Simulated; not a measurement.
# FeBr3Cs, r2SCAN +U: a self-consistent calculation at fixed positions

Program: an electronic-structure code (development build), plane waves with its own PAW datasets. The cell is a known structure type with other elements put in, at an estimated volume. It was generated, and needn't be a real material.

## Input

Lengths are in Å, energies in eV and positions fractional. Keys for the starting density, mixing and convergence are left out.

```yaml
crystal:
  lattice:
    - [5.40041199, 0.0, 0.0]
    - [0.0, 5.40041199, 0.0]
    - [0.0, 0.0, 5.40041199]
  atoms:
    - { symbol: Fe, position: [0.0, 0.0, 0.0], spin: 4.0 }
    - { symbol: Br, position: [0.5, 0.0, 0.0] }
    - { symbol: Br, position: [0.0, 0.5, 0.0] }
    - { symbol: Br, position: [0.0, 0.0, 0.5] }
    - { symbol: Cs, position: [0.5, 0.5, 0.5] }
kpoints:
  mp_grid: { grid: [4, 4, 4], shift: [0.0, 0.0, 0.0] }
magnetization:
  spin_polarized: true
scf:
  occupations: { method: fermi_dirac, width: 0.0971 }
hamiltonian:
  pseudopotentials: { kind: paw }
  xc: r2scan
  hubbard:
    projectors: all-electron-ortho-atomic
    sites: [{ species: Fe, l: d, u_eff: 4.8 }]
basis:
  ecutwfc: 500
```

## Result

- Free energy: -18555.9185 eV per cell, -3711.1837 eV per atom (its zero depends on the PAW datasets)
- Energy extrapolated to zero smearing: -18555.9185 eV per cell
- Valence electrons: 46
- k-points at the start of the run: 36 (the crystal's symmetry wasn't imposed)
- Spin: collinear
- Total spin moment of the cell: about 4.0 μB

Electrons near each atom are the smooth valence density's integral over a sphere (radii in Å: Fe 1.40, Br 1.40, Cs 1.40). The spheres may overlap, only waves up to 11 Å⁻¹ are summed, and the values aren't ionic charges. The spin moments are the program's own, from other spheres that don't overlap.

| Atom | Electrons | Spin moment, μB |
|---|---|---|
| Fe 1 | 14.73 | 3.77 |
| Br 2 | 6.15 | 0.02 |
| Br 3 | 6.15 | 0.03 |
| Br 4 | 6.15 | 0.03 |
| Cs 5 | 6.67 | 0.00 |

Eigenvalues of the Hubbard occupation matrices (spin up; spin down):

- Fe 1 3d: 1.00 1.00 1.00 1.00 1.00; 0.02 0.02 0.07 0.08 1.00

Long-wave Fourier components of the smooth valence density, as the integral over the cell of the density times exp(-iG·r), in electrons:

| h k l | d, Å | Re | Im |
|---|---|---|---|
| 0 0 1 | 5.400 | 13.2 | 0.00 |
| 0 1 0 | 5.400 | 13.2 | 0.00 |
| 1 0 0 | 5.400 | 13.1 | 0.00 |
| 0 1 1 | 3.819 | 12.7 | 0.00 |
| 0 1 -1 | 3.819 | 12.8 | 0.00 |
| 1 0 1 | 3.819 | 12.7 | 0.00 |
| 1 0 -1 | 3.819 | 12.7 | 0.00 |
| 1 1 0 | 3.819 | 12.7 | 0.00 |
| 1 -1 0 | 3.819 | 12.7 | 0.00 |
| 1 1 1 | 3.118 | -1.10 | 0.00 |
| 1 1 -1 | 3.118 | -1.02 | 0.00 |
| 1 -1 1 | 3.118 | -1.02 | 0.00 |
| 1 -1 -1 | 3.118 | -1.10 | 0.00 |
| 0 0 2 | 2.700 | 19.8 | 0.00 |

This state isn't known to be the ground state.
